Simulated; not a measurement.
# Se2K3NaO8, a composed functional: a self-consistent calculation at fixed positions

Program: an electronic-structure code (development build), plane waves with its own PAW datasets. The cell is a slab in vacuum. It was generated, and needn't be a real material.

## Input

Lengths are in Å, energies in eV and positions fractional. Keys for the starting density, mixing and convergence are left out.

```yaml
crystal:
  lattice:
    - [5.875328, 0.0, 0.0]
    - [0.579634, 7.690556, 0.0]
    - [0.0, 0.0, 20.8543393]
  atoms:
    - { symbol: Se, position: [0.770867, 0.258744, 0.4209621] }
    - { symbol: Se, position: [0.79447, 0.709491, 0.58386089] }
    - { symbol: K, position: [0.749998, 0.799871, 0.41823641] }
    - { symbol: K, position: [0.771087, 0.15454, 0.57934019] }
    - { symbol: K, position: [0.263429, 0.496501, 0.51118054] }
    - { symbol: Na, position: [0.254237, 0.991594, 0.49987014] }
    - { symbol: O, position: [0.767551, 0.485642, 0.41738147] }
    - { symbol: O, position: [0.778965, 0.486418, 0.58885631] }
    - { symbol: O, position: [0.270971, 0.183844, 0.59241097] }
    - { symbol: O, position: [0.536585, 0.188275, 0.46544978] }
    - { symbol: O, position: [0.999282, 0.183988, 0.45631892] }
    - { symbol: O, position: [0.997796, 0.783542, 0.54086087] }
    - { symbol: O, position: [0.227104, 0.789515, 0.40758903] }
    - { symbol: O, position: [0.579069, 0.800987, 0.55227372] }
kpoints:
  mp_grid: { grid: [3, 3, 1], shift: [0.0, 0.5, 0.0] }
magnetization:
  spin_polarized: false
scf:
  occupations: { method: cold, width: 0.01 }
  lower_state_search: "off"
hamiltonian:
  pseudopotentials: { kind: paw }
  xc: { exchange: { b88: 0.84, rpw86: 0.16 }, correlation: pbe }
efield:
  axis: 3
  dipole_correction: true
basis:
  ecutwfc: 420
```

## Result

- Free energy: -21634.9134 eV per cell, -1545.3510 eV per atom (its zero depends on the PAW datasets)
- Energy extrapolated to zero smearing: -21634.9130 eV per cell
- Valence electrons: 116
- k-points at the start of the run: 5
- Spin: not polarised

Electrons near each atom are the smooth valence density's integral over a sphere (radii in Å: Se 1.40, K 1.40, Na 1.40, O 0.95). The spheres may overlap, only waves up to 11 Å⁻¹ are summed, and the values aren't ionic charges.

| Atom | Electrons |
|---|---|
| Se 1 | 16.78 |
| Se 2 | 17.59 |
| K 3 | 7.84 |
| K 4 | 7.83 |
| K 5 | 7.81 |
| Na 6 | 8.34 |
| O 7 | 5.62 |
| O 8 | 5.62 |
| O 9 | 5.28 |
| O 10 | 5.60 |
| O 11 | 5.81 |
| O 12 | 5.78 |
| O 13 | 5.27 |
| O 14 | 5.90 |

Long-wave Fourier components of the smooth valence density, as its integral over the cell times exp(-iG·r), in electrons:

| h k l | d, Å | Re | Im |
|---|---|---|---|
| 0 0 1 | 20.854 | -104 | 1.64 |
| 0 0 2 | 10.427 | 72.3 | -2.65 |
| 0 1 0 | 7.691 | 2.52 | 0.55 |
| 0 1 1 | 7.216 | -10.0 | -1.14 |
| 0 1 -1 | 7.216 | 3.85 | 0.81 |
| 0 0 3 | 6.951 | -31.0 | 2.66 |
| 0 1 2 | 6.189 | 17.9 | 0.89 |
| 0 1 -2 | 6.189 | -8.77 | -2.51 |
| 1 0 0 | 5.859 | 8.31 | 30.2 |
| 1 0 1 | 5.640 | -7.43 | -24.5 |
| 1 0 -1 | 5.640 | -6.86 | -25.2 |
| 0 0 4 | 5.214 | -7.34 | -1.81 |
| 0 1 3 | 5.157 | -24.8 | -0.14 |
| 0 1 -3 | 5.157 | 12.2 | 3.99 |

This state isn't known to be the ground state.
